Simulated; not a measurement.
# Sb2I6, PBE: a self-consistent calculation at fixed positions

Program: an electronic-structure code (development build), plane waves with its own PAW datasets. The cell is a known structure type with other elements put in, then strained and with its atoms displaced. It was generated, and needn't be a real material.

## Input

Lengths are in Å, energies in eV and positions fractional. Keys for the starting density, mixing and convergence are left out.

```yaml
crystal:
  lattice:
    - [3.037075, -2.402837, -5.940567]
    - [-0.010754, 3.923925, -5.966205]
    - [5.037883, 6.358457, 0.010066]
  atoms:
    - { symbol: Sb, position: [0.205493, 0.60069, 0.590685] }
    - { symbol: Sb, position: [0.803861, 0.393498, 0.409224] }
    - { symbol: I, position: [0.426736, 0.830368, 0.237046] }
    - { symbol: I, position: [0.748349, 0.189573, 0.237305] }
    - { symbol: I, position: [0.062367, 0.511574, 0.253543] }
    - { symbol: I, position: [0.57299, 0.172317, 0.761066] }
    - { symbol: I, position: [0.254937, 0.825491, 0.745919] }
    - { symbol: I, position: [0.932254, 0.494861, 0.753215] }
kpoints:
  mp_grid: { grid: [3, 4, 3], shift: [0.5, 0.0, 0.0] }
magnetization:
  spin_polarized: false
scf:
  occupations: { method: fermi_dirac }
  lower_state_search: "off"
hamiltonian:
  pseudopotentials: { kind: paw }
  xc: pbe
basis:
  ecutwfc: 420
```

## Result

- Free energy: -58046.2609 eV per cell, -7255.7826 eV per atom (its zero depends on the PAW datasets)
- Energy extrapolated to zero smearing: -58046.2609 eV per cell
- Valence electrons: 132
- k-points at the start of the run: 19
- Spin: not polarised

Electrons near each atom are the smooth valence density's integral over a sphere (radii in Å: Sb 1.40, I 1.40). The spheres may overlap, only waves up to 11 Å⁻¹ are summed, and the values aren't ionic charges.

| Atom | Electrons |
|---|---|
| Sb 1 | 13.28 |
| Sb 2 | 13.30 |
| I 3 | 15.17 |
| I 4 | 15.17 |
| I 5 | 15.20 |
| I 6 | 15.20 |
| I 7 | 15.17 |
| I 8 | 15.16 |

Long-wave Fourier components of the smooth valence density, as its integral over the cell times exp(-iG·r), in electrons:

| h k l | d, Å | Re | Im |
|---|---|---|---|
| 0 0 1 | 7.026 | -19.2 | 0.04 |
| 1 1 0 | 5.958 | 7.53 | -1.54 |
| 0 1 1 | 5.879 | 10.6 | -0.13 |
| 1 0 0 | 5.835 | 7.65 | 0.21 |
| 0 1 0 | 5.309 | -22.4 | -0.44 |
| 1 1 1 | 5.308 | -21.9 | -0.13 |
| 1 0 -1 | 5.289 | -25.1 | 2.66 |
| 1 1 -1 | 4.037 | 8.41 | 0.53 |
| 0 1 2 | 3.987 | 9.45 | -2.14 |
| 1 0 1 | 3.968 | 7.66 | 0.85 |
| 1 2 1 | 3.570 | -15.8 | 1.51 |
| 2 1 0 | 3.545 | -14.7 | -0.24 |
| 0 0 2 | 3.513 | -59.6 | -1.69 |
| 1 -1 -1 | 3.511 | -12.3 | -1.30 |

This state isn't known to be the ground state.
